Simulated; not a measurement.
# Te8Os4, a composed functional: a self-consistent calculation at fixed positions

Program: an electronic-structure code (development build), plane waves with its own PAW datasets. The cell is strained, with displaced atoms. It was generated, and needn't be a real material.

## Input

Lengths are in Å, energies in eV and positions fractional. Keys for the starting density, mixing and convergence are left out.

```yaml
crystal:
  lattice:
    - [6.5413, 0.078022, 0.041976]
    - [0.078022, 6.454106, -0.017302]
    - [0.041976, -0.017302, 6.553074]
  atoms:
    - { symbol: Te, position: [0.366065, 0.334892, 0.412117] }
    - { symbol: Te, position: [0.129182, 0.581606, 0.897948] }
    - { symbol: Te, position: [0.897236, 0.077965, 0.629701] }
    - { symbol: Te, position: [0.63704, 0.894086, 0.104956] }
    - { symbol: Te, position: [0.6168, 0.59978, 0.632673] }
    - { symbol: Te, position: [0.852855, 0.38233, 0.095152] }
    - { symbol: Te, position: [0.106548, 0.885499, 0.353493] }
    - { symbol: Te, position: [0.390203, 0.140413, 0.91746] }
    - { symbol: Os, position: [0.017203, 0.949467, 0.006414] }
    - { symbol: Os, position: [0.523435, 0.949065, 0.462524] }
    - { symbol: Os, position: [0.491262, 0.52891, 0.03403] }
    - { symbol: Os, position: [0.999402, 0.510788, 0.490044] }
kpoints:
  mp_grid: { grid: [3, 3, 3], shift: [0.5, 0.5, 0.5] }
magnetization:
  spin_polarized: false
scf:
  occupations: { method: fermi_dirac }
  lower_state_search: "off"
hamiltonian:
  pseudopotentials: { kind: paw }
  xc: { exchange: pbe, correlation: pbe }
basis:
  ecutwfc: 420
```

## Result

- Free energy: -101372.6226 eV per cell, -8447.7186 eV per atom (its zero depends on the PAW datasets)
- Energy extrapolated to zero smearing: -101372.5801 eV per cell
- Valence electrons: 192
- k-points at the start of the run: 14
- Spin: not polarised

Electrons near each atom are the smooth valence density's integral over a sphere (radii in Å: Te 1.40, Os 1.40). The spheres may overlap, only waves up to 11 Å⁻¹ are summed, and the values aren't ionic charges.

| Atom | Electrons |
|---|---|
| Te 1 | 14.17 |
| Te 2 | 14.35 |
| Te 3 | 14.20 |
| Te 4 | 14.45 |
| Te 5 | 14.21 |
| Te 6 | 14.24 |
| Te 7 | 14.41 |
| Te 8 | 14.22 |
| Os 9 | 15.09 |
| Os 10 | 14.89 |
| Os 11 | 14.98 |
| Os 12 | 14.71 |

Long-wave Fourier components of the smooth valence density, as its integral over the cell times exp(-iG·r), in electrons:

| h k l | d, Å | Re | Im |
|---|---|---|---|
| 0 0 1 | 6.553 | 6.59 | -6.88 |
| 1 0 0 | 6.540 | 0.66 | 1.22 |
| 0 1 0 | 6.453 | 0.58 | 6.49 |
| 1 0 1 | 4.659 | -3.05 | 1.85 |
| 1 1 0 | 4.649 | -2.87 | 6.36 |
| 0 1 -1 | 4.611 | -4.42 | 7.18 |
| 1 0 -1 | 4.599 | 0.33 | -2.89 |
| 0 1 1 | 4.585 | 0.58 | -6.33 |
| 1 -1 0 | 4.539 | 7.21 | -0.85 |
| 1 1 1 | 3.801 | 10.9 | 4.05 |
| 1 1 -1 | 3.783 | 11.3 | -0.32 |
| 1 -1 1 | 3.754 | -3.09 | 0.88 |
| 1 -1 -1 | 3.709 | 7.78 | -8.43 |
| 0 0 2 | 3.276 | 52.0 | -1.30 |

This state isn't known to be the ground state.
